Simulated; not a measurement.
# Ca8Bi4, BLYP: a self-consistent calculation at fixed positions

Program: an electronic-structure code (development build), plane waves with its own PAW datasets. The cell is a slab in vacuum. It was generated, and needn't be a real material.

## Input

Lengths are in Å, energies in eV and positions fractional. Keys for the starting density, mixing and convergence are left out.

```yaml
crystal:
  lattice:
    - [6.833878, 0.0, 0.0]
    - [-0.011021, -8.963113, 0.0]
    - [0.0, 0.0, 15.794479]
  atoms:
    - { symbol: Ca, position: [0.706011, 0.938252, 0.095126] }
    - { symbol: Ca, position: [0.263784, 0.788731, 0.288729] }
    - { symbol: Ca, position: [0.236848, 0.964403, 0.095595] }
    - { symbol: Ca, position: [0.747354, 0.776232, 0.287403] }
    - { symbol: Ca, position: [0.01476, 0.575439, 0.132469] }
    - { symbol: Ca, position: [0.520168, 0.443655, 0.320198] }
    - { symbol: Ca, position: [0.529549, 0.270555, 0.065894] }
    - { symbol: Ca, position: [0.030503, 0.146951, 0.288145] }
    - { symbol: Bi, position: [0.04174, 0.221618, 0.066533] }
    - { symbol: Bi, position: [0.515304, 0.107844, 0.262929] }
    - { symbol: Bi, position: [0.50796, 0.611545, 0.134919] }
    - { symbol: Bi, position: [0.958821, 0.478816, 0.34309] }
kpoints:
  mp_grid: { grid: [3, 2, 1], shift: [0.0, 0.5, 0.0] }
magnetization:
  spin_polarized: false
scf:
  occupations: { method: fermi_dirac }
  lower_state_search: "off"
hamiltonian:
  pseudopotentials: { kind: paw }
  xc: blyp
basis:
  ecutwfc: 420
```

## Result

- Free energy: -64287.6382 eV per cell, -5357.3032 eV per atom (its zero depends on the PAW datasets)
- Energy extrapolated to zero smearing: -64287.4958 eV per cell
- Valence electrons: 140
- k-points at the start of the run: 3
- Spin: not polarised

Electrons near each atom are the smooth valence density's integral over a sphere (radii in Å: Ca 1.40, Bi 1.40). The spheres may overlap, only waves up to 11 Å⁻¹ are summed, and the values aren't ionic charges.

| Atom | Electrons |
|---|---|
| Ca 1 | 8.46 |
| Ca 2 | 8.45 |
| Ca 3 | 8.57 |
| Ca 4 | 8.49 |
| Ca 5 | 8.37 |
| Ca 6 | 8.42 |
| Ca 7 | 8.38 |
| Ca 8 | 8.38 |
| Bi 9 | 13.03 |
| Bi 10 | 13.01 |
| Bi 11 | 13.01 |
| Bi 12 | 12.99 |

Long-wave Fourier components of the smooth valence density, as its integral over the cell times exp(-iG·r), in electrons:

| h k l | d, Å | Re | Im |
|---|---|---|---|
| 0 0 1 | 15.794 | 34.2 | -103 |
| 0 1 0 | 8.963 | -2.46 | -7.36 |
| 0 0 2 | 7.897 | -29.2 | -21.9 |
| 0 1 1 | 7.795 | 11.9 | -3.79 |
| 0 1 -1 | 7.795 | 10.2 | -9.98 |
| 1 0 0 | 6.834 | -3.01 | 1.86 |
| 1 0 1 | 6.272 | -1.93 | 1.32 |
| 1 0 -1 | 6.272 | -6.87 | -9.31 |
| 0 1 2 | 5.925 | 2.89 | -22.6 |
| 0 1 -2 | 5.925 | -0.83 | -0.96 |
| 1 -1 0 | 5.438 | -2.67 | 1.27 |
| 1 1 0 | 5.431 | -8.22 | -13.1 |
| 0 0 3 | 5.265 | 24.0 | -16.3 |
| 1 0 2 | 5.168 | 4.20 | 5.60 |

This state isn't known to be the ground state.
